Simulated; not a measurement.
# Sn3S2Ni3As4SrLi2, r2SCAN: a self-consistent calculation at fixed positions

Program: an electronic-structure code (development build), plane waves with its own PAW datasets. The cell is a stack of two films. It was generated, and needn't be a real material.

## Input

Lengths are in Å, energies in eV and positions fractional. Keys for the starting density, mixing and convergence are left out.

```yaml
crystal:
  lattice:
    - [5.899449, -0.000276, 0.004132]
    - [-2.648952, 5.272384, -0.006321]
    - [0.007302, -0.008842, 10.458367]
  atoms:
    - { symbol: Sn, position: [0.624567, 0.510159, 0.05135] }
    - { symbol: S, position: [0.543874, 0.523673, 0.314865] }
    - { symbol: S, position: [0.991804, 0.120219, 0.146633] }
    - { symbol: Ni, position: [0.808713, 0.365411, 0.246692] }
    - { symbol: Ni, position: [0.628658, 0.992619, 0.055738] }
    - { symbol: Ni, position: [0.098949, 0.500296, 0.055284] }
    - { symbol: Sn, position: [0.249322, 0.827138, 0.248056] }
    - { symbol: Sn, position: [0.433007, 0.649856, 0.458767] }
    - { symbol: As, position: [0.193021, 0.267382, 0.834335] }
    - { symbol: As, position: [0.467641, 0.331669, 0.449402] }
    - { symbol: As, position: [0.08564, 0.650865, 0.475886] }
    - { symbol: As, position: [0.647112, 0.86504, 0.659455] }
    - { symbol: Sr, position: [0.723448, 0.341953, 0.745849] }
    - { symbol: Li, position: [0.095166, 0.004019, 0.619451] }
    - { symbol: Li, position: [0.40641, 0.733695, 0.900566] }
kpoints:
  mp_grid: { grid: [4, 4, 2], shift: [0.5, 0.5, 0.0] }
magnetization:
  spin_polarized: false
scf:
  occupations: { method: fermi_dirac }
  lower_state_search: "off"
hamiltonian:
  pseudopotentials: { kind: paw }
  xc: r2scan
basis:
  ecutwfc: 500
```

## Result

- Free energy: -60872.5050 eV per cell, -4058.1670 eV per atom (its zero depends on the PAW datasets)
- Energy extrapolated to zero smearing: -60872.3526 eV per cell
- Valence electrons: 184
- k-points at the start of the run: 16
- Spin: not polarised

Electrons near each atom are the smooth valence density's integral over a sphere (radii in Å: Sn 1.40, S 1.32, Ni 1.38, As 1.40, Sr 1.40, Li 1.40). The spheres may overlap, only waves up to 11 Å⁻¹ are summed, and the values aren't ionic charges.

| Atom | Electrons |
|---|---|
| Sn 1 | 12.14 |
| S 2 | 7.07 |
| S 3 | 5.39 |
| Ni 4 | 17.59 |
| Ni 5 | 17.53 |
| Ni 6 | 17.54 |
| Sn 7 | 12.22 |
| Sn 8 | 14.05 |
| As 9 | 13.88 |
| As 10 | 15.71 |
| As 11 | 14.62 |
| As 12 | 14.16 |
| Sr 13 | 8.06 |
| Li 14 | 2.76 |
| Li 15 | 2.97 |

Long-wave Fourier components of the smooth valence density, as its integral over the cell times exp(-iG·r), in electrons:

| h k l | d, Å | Re | Im |
|---|---|---|---|
| 0 0 1 | 10.458 | 5.99 | -29.2 |
| 0 1 0 | 5.272 | -33.2 | -1.58 |
| 1 0 0 | 5.271 | -16.3 | 4.47 |
| 0 0 2 | 5.229 | 16.6 | -13.6 |
| 1 -1 0 | 5.022 | -24.2 | 16.6 |
| 0 1 -1 | 4.711 | 1.29 | -36.7 |
| 1 0 1 | 4.708 | 14.8 | 7.97 |
| 1 0 -1 | 4.706 | 10.7 | 13.1 |
| 0 1 1 | 4.705 | 9.40 | 0.18 |
| 1 -1 1 | 4.531 | -26.5 | 47.1 |
| 1 -1 -1 | 4.523 | 4.63 | -12.0 |
| 0 1 -2 | 3.716 | -28.4 | 36.2 |
| 1 0 2 | 3.713 | 14.6 | -18.2 |
| 1 0 -2 | 3.712 | -41.9 | -9.08 |

This state isn't known to be the ground state.
